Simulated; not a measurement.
# B4Tb2, PBE +U: a self-consistent calculation at fixed positions

Program: an electronic-structure code (development build), plane waves with its own PAW datasets. The cell matches entry 1510844 of the Crystallography Open Database, at 1.045 times its volume per atom.

## Input

Lengths are in Å, energies in eV and positions fractional. Keys for the starting density, mixing and convergence are left out.

```yaml
crystal:
  lattice:
    - [3.34500433, 0.0, 0.0]
    - [-1.67250216, 2.89685919, 0.0]
    - [0.0, 0.0, 7.89251757]
  atoms:
    - { symbol: B, position: [0.3333, 0.6667, 0.25] }
    - { symbol: B, position: [0.3333, 0.6667, 0.75] }
    - { symbol: B, position: [0.6666, 0.3333, 0.25] }
    - { symbol: B, position: [0.6666, 0.3333, 0.75] }
    - { symbol: Tb, position: [0.0, 0.0, 0.0], spin: 6.0 }
    - { symbol: Tb, position: [0.0, 0.0, 0.5], spin: 6.0 }
kpoints:
  mp_grid: { grid: [6, 6, 3], shift: [0.0, 0.0, 0.5] }
magnetization:
  spin_polarized: true
scf:
  occupations: { method: fermi_dirac }
hamiltonian:
  pseudopotentials: { kind: paw }
  xc: pbe
  hubbard:
    projectors: all-electron-ortho-atomic
    sites: [{ species: Tb, l: f, u_eff: 6.92 }]
basis:
  ecutwfc: 420
```

## Result

- Free energy: -20513.4123 eV per cell, -3418.9021 eV per atom (its zero depends on the PAW datasets)
- Energy extrapolated to zero smearing: -20513.3820 eV per cell
- Valence electrons: 50
- k-points at the start of the run: 56 (the crystal's symmetry wasn't imposed)
- Spin: collinear
- Total spin moment of the cell: about 12.4 μB

Electrons near each atom are the smooth valence density's integral over a sphere (radii in Å: B 1.15, Tb 1.40). The spheres may overlap, only waves up to 11 Å⁻¹ are summed, and the values aren't ionic charges. The spin moments are the program's own, from other spheres that don't overlap.

| Atom | Electrons | Spin moment, μB |
|---|---|---|
| B 1 | 2.87 | -0.02 |
| B 2 | 2.87 | -0.02 |
| B 3 | 2.87 | -0.02 |
| B 4 | 2.87 | -0.02 |
| Tb 5 | 16.89 | 6.07 |
| Tb 6 | 16.89 | 6.07 |

Long-wave Fourier components of the smooth valence density, as its integral over the cell times exp(-iG·r), in electrons:

| h k l | d, Å | Re | Im |
|---|---|---|---|
| 0 0 2 | 3.946 | 19.8 | 0.00 |
| 0 1 0 | 2.897 | 19.7 | 0.00 |
| 1 0 0 | 2.897 | 19.7 | 0.00 |
| 1 -1 0 | 2.897 | 19.7 | 0.00 |
| 0 1 2 | 2.335 | 19.9 | 0.00 |
| 0 1 -2 | 2.335 | 19.9 | 0.00 |
| 1 0 2 | 2.335 | 19.9 | 0.00 |
| 1 0 -2 | 2.335 | 19.9 | 0.00 |
| 1 -1 2 | 2.335 | 19.9 | 0.00 |
| 1 -1 -2 | 2.335 | 19.9 | 0.00 |
| 0 0 4 | 1.973 | 16.4 | 0.00 |
| 0 1 3 | 1.948 | -0.02 | 0.00 |
| 0 1 -3 | 1.948 | 0.02 | 0.00 |
| 1 0 3 | 1.948 | 0.02 | 0.00 |

This state isn't known to be the ground state. An open f shell has many self-consistent states, and a run often ends in a higher one.
